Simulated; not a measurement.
# Au3In3La3, PBE0: a self-consistent calculation at fixed positions

Program: an electronic-structure code (development build), plane waves with its own PAW datasets. The cell is strained, with displaced atoms. It was generated, and needn't be a real material.

## Input

Lengths are in Å, energies in eV and positions fractional. Keys for the starting density, mixing and convergence are left out.

```yaml
crystal:
  lattice:
    - [7.756099, -0.01596, 0.006752]
    - [-3.891871, 6.730452, 0.020716]
    - [0.003771, 0.015535, 4.336063]
  atoms:
    - { symbol: Au, position: [0.990836, 0.9935, 0.519116] }
    - { symbol: In, position: [0.248857, 0.007902, 0.016546] }
    - { symbol: In, position: [0.760086, 0.752751, 0.992812] }
    - { symbol: In, position: [0.98628, 0.239988, 0.973869] }
    - { symbol: Au, position: [0.346349, 0.66826, 0.016934] }
    - { symbol: Au, position: [0.669404, 0.345561, 0.002782] }
    - { symbol: La, position: [0.594466, 0.98956, 0.51948] }
    - { symbol: La, position: [0.407801, 0.432147, 0.492052] }
    - { symbol: La, position: [0.997584, 0.579456, 0.489683] }
kpoints:
  mp_grid: { grid: [2, 2, 3], shift: [0, 0, 0] }
magnetization:
  spin_polarized: false
scf:
  occupations: { method: fermi_dirac, width: 0.0349 }
hamiltonian:
  pseudopotentials: { kind: paw }
  xc: pbe0
basis:
  ecutwfc: 420
```

## Result

The hybrid ran on the mesh above. Its free energy and density were then corrected to a 3×3×4 mesh, by adding the change that a PBE run showed between the two meshes.

- Free energy: -75018.5808 eV per cell, -8335.3979 eV per atom (its zero depends on the PAW datasets)
- Valence electrons: 129
- k-points at the start of the run: 8
- Spin: not polarised

Electrons near each atom are the smooth valence density's integral over a sphere (radii in Å: Au 1.40, In 1.40, La 1.40). The spheres may overlap, only waves up to 11 Å⁻¹ are summed, and the values aren't ionic charges.

| Atom | Electrons |
|---|---|
| Au 1 | 17.97 |
| In 2 | 11.46 |
| In 3 | 11.56 |
| In 4 | 11.53 |
| Au 5 | 17.97 |
| Au 6 | 17.92 |
| La 7 | 8.15 |
| La 8 | 8.15 |
| La 9 | 8.14 |

Long-wave Fourier components of the smooth valence density, as its integral over the cell times exp(-iG·r), in electrons:

| h k l | d, Å | Re | Im |
|---|---|---|---|
| 1 -1 0 | 6.730 | 8.00 | 2.23 |
| 0 1 0 | 6.722 | 4.53 | 2.07 |
| 1 0 0 | 6.706 | 5.51 | 3.08 |
| 0 0 1 | 4.336 | 25.0 | 1.00 |
| 1 -2 0 | 3.887 | 27.0 | -7.09 |
| 2 -1 0 | 3.878 | 25.6 | 5.08 |
| 1 1 0 | 3.873 | 27.0 | -8.43 |
| 0 1 1 | 3.656 | -12.3 | 1.86 |
| 1 0 1 | 3.650 | -18.1 | 4.02 |
| 1 -1 -1 | 3.648 | -11.2 | -4.31 |
| 1 -1 1 | 3.642 | -14.8 | 0.11 |
| 1 0 -1 | 3.633 | -12.1 | -2.73 |
| 0 1 -1 | 3.632 | -16.3 | -3.83 |
| 2 -2 0 | 3.365 | -3.10 | -0.57 |

This state isn't known to be the ground state.
